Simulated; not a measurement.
# Ag2Mg2Sb2, PBE: a self-consistent calculation at fixed positions

Program: an electronic-structure code (development build), plane waves with its own PAW datasets. The cell is strained, with displaced atoms. It was generated, and needn't be a real material.

## Input

Lengths are in Å, energies in eV and positions fractional. Keys for the starting density, mixing and convergence are left out.

```yaml
crystal:
  lattice:
    - [-3.403577, 6.732952, 3.192709]
    - [3.427763, -0.059124, 3.335142]
    - [3.393258, 3.373626, -0.024619]
  atoms:
    - { symbol: Ag, position: [0.079428, 0.348113, 0.265009] }
    - { symbol: Ag, position: [0.603049, 0.91232, 0.273827] }
    - { symbol: Mg, position: [0.265461, 0.781504, 0.462796] }
    - { symbol: Mg, position: [0.746221, 0.288312, 0.469704] }
    - { symbol: Sb, position: [0.991875, 0.999274, 0.039405] }
    - { symbol: Sb, position: [0.471474, 0.39856, 0.064391] }
kpoints:
  mp_grid: { grid: [3, 5, 5], shift: [0.5, 0.0, 0.0] }
magnetization:
  spin_polarized: false
scf:
  occupations: { method: fermi_dirac }
  lower_state_search: "off"
hamiltonian:
  pseudopotentials: { kind: paw }
  xc: pbe
basis:
  ecutwfc: 420
```

## Result

- Free energy: -31997.8093 eV per cell, -5332.9682 eV per atom (its zero depends on the PAW datasets)
- Energy extrapolated to zero smearing: -31997.7851 eV per cell
- Valence electrons: 88
- k-points at the start of the run: 38
- Spin: not polarised

Electrons near each atom are the smooth valence density's integral over a sphere (radii in Å: Ag 1.40, Mg 1.40, Sb 1.40). The spheres may overlap, only waves up to 11 Å⁻¹ are summed, and the values aren't ionic charges.

| Atom | Electrons |
|---|---|
| Ag 1 | 18.16 |
| Ag 2 | 18.22 |
| Mg 3 | 8.85 |
| Mg 4 | 8.82 |
| Sb 5 | 13.11 |
| Sb 6 | 13.19 |

Long-wave Fourier components of the smooth valence density, as the integral over the cell of the density times exp(-iG·r), in electrons:

| h k l | d, Å | Re | Im |
|---|---|---|---|
| 1 0 0 | 7.679 | 0.50 | 0.52 |
| 1 0 1 | 4.095 | 3.01 | -1.54 |
| 0 1 1 | 4.090 | -4.91 | -9.22 |
| 0 1 0 | 4.059 | 5.94 | -10.8 |
| 1 -1 0 | 3.951 | -2.02 | 21.4 |
| 0 0 1 | 3.898 | 1.37 | -39.4 |
| 1 1 1 | 3.859 | 3.06 | 30.9 |
| 2 0 0 | 3.840 | 17.1 | -20.3 |
| 1 -1 -1 | 3.404 | 8.61 | -7.91 |
| 2 0 1 | 3.384 | 8.28 | -7.86 |
| 1 1 0 | 3.311 | 4.75 | -0.90 |
| 2 -1 0 | 3.141 | 3.63 | 3.29 |
| 1 0 -1 | 3.072 | 1.16 | -2.12 |
| 2 1 1 | 3.036 | -5.64 | -1.69 |

This state isn't known to be the ground state.
